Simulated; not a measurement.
# Pd2Li4O4, PBE: a self-consistent calculation at fixed positions

Program: an electronic-structure code (development build), plane waves with its own PAW datasets. The cell is strained, with displaced atoms. It was generated, and needn't be a real material.

## Input

Lengths are in Å, energies in eV and positions fractional. Keys for the starting density, mixing and convergence are left out.

```yaml
crystal:
  lattice:
    - [-1.79475, 1.511571, 4.640398]
    - [3.692214, 0.043118, 0.027354]
    - [0.068597, 5.972536, 0.050882]
  atoms:
    - { symbol: Pd, position: [0.006018, 0.019867, 0.987734] }
    - { symbol: Pd, position: [0.000559, 0.983592, 0.483203] }
    - { symbol: Li, position: [0.517095, 0.274178, 0.891928] }
    - { symbol: Li, position: [0.511606, 0.258512, 0.369086] }
    - { symbol: Li, position: [0.447646, 0.742592, 0.626529] }
    - { symbol: Li, position: [0.468206, 0.753029, 0.143504] }
    - { symbol: O, position: [0.283378, 0.132151, 0.186215] }
    - { symbol: O, position: [0.283331, 0.123818, 0.689536] }
    - { symbol: O, position: [0.721629, 0.874972, 0.31455] }
    - { symbol: O, position: [0.713145, 0.859522, 0.825422] }
kpoints:
  mp_grid: { grid: [4, 5, 3], shift: [0.5, 0.5, 0.5] }
magnetization:
  spin_polarized: false
scf:
  occupations: { method: fermi_dirac }
  lower_state_search: "off"
hamiltonian:
  pseudopotentials: { kind: paw }
  xc: pbe
basis:
  ecutwfc: 420
```

## Result

- Free energy: -17036.2553 eV per cell, -1703.6255 eV per atom (its zero depends on the PAW datasets)
- Energy extrapolated to zero smearing: -17036.2551 eV per cell
- Valence electrons: 72
- k-points at the start of the run: 30
- Spin: not polarised

Electrons near each atom are the smooth valence density's integral over a sphere (radii in Å: Pd 1.40, Li 1.40, O 0.95). The spheres may overlap, only waves up to 11 Å⁻¹ are summed, and the values aren't ionic charges.

| Atom | Electrons |
|---|---|
| Pd 1 | 17.92 |
| Pd 2 | 17.84 |
| Li 3 | 4.16 |
| Li 4 | 4.12 |
| Li 5 | 3.81 |
| Li 6 | 4.07 |
| O 7 | 5.81 |
| O 8 | 5.78 |
| O 9 | 5.76 |
| O 10 | 5.71 |

Long-wave Fourier components of the smooth valence density, as the integral over the cell of the density times exp(-iG·r), in electrons:

| h k l | d, Å | Re | Im |
|---|---|---|---|
| 0 0 1 | 5.656 | 0.56 | -0.97 |
| 1 0 0 | 4.641 | 15.9 | -1.38 |
| 1 0 1 | 4.333 | 0.14 | -0.17 |
| 0 1 0 | 3.447 | 37.9 | -0.08 |
| 1 -1 0 | 3.413 | 35.1 | -0.59 |
| 0 1 1 | 3.138 | -0.16 | -3.55 |
| 1 0 -1 | 3.129 | -0.60 | 0.18 |
| 1 -1 1 | 3.063 | 0.73 | 1.70 |
| 1 0 2 | 2.856 | 10.9 | 4.12 |
| 0 0 2 | 2.828 | 10.1 | 4.59 |
| 1 -1 -1 | 2.799 | 0.49 | 2.34 |
| 0 1 -1 | 2.781 | 0.09 | -1.86 |
| 2 0 1 | 2.439 | 0.12 | -1.80 |
| 1 1 1 | 2.438 | 0.39 | -2.37 |

This state isn't known to be the ground state.
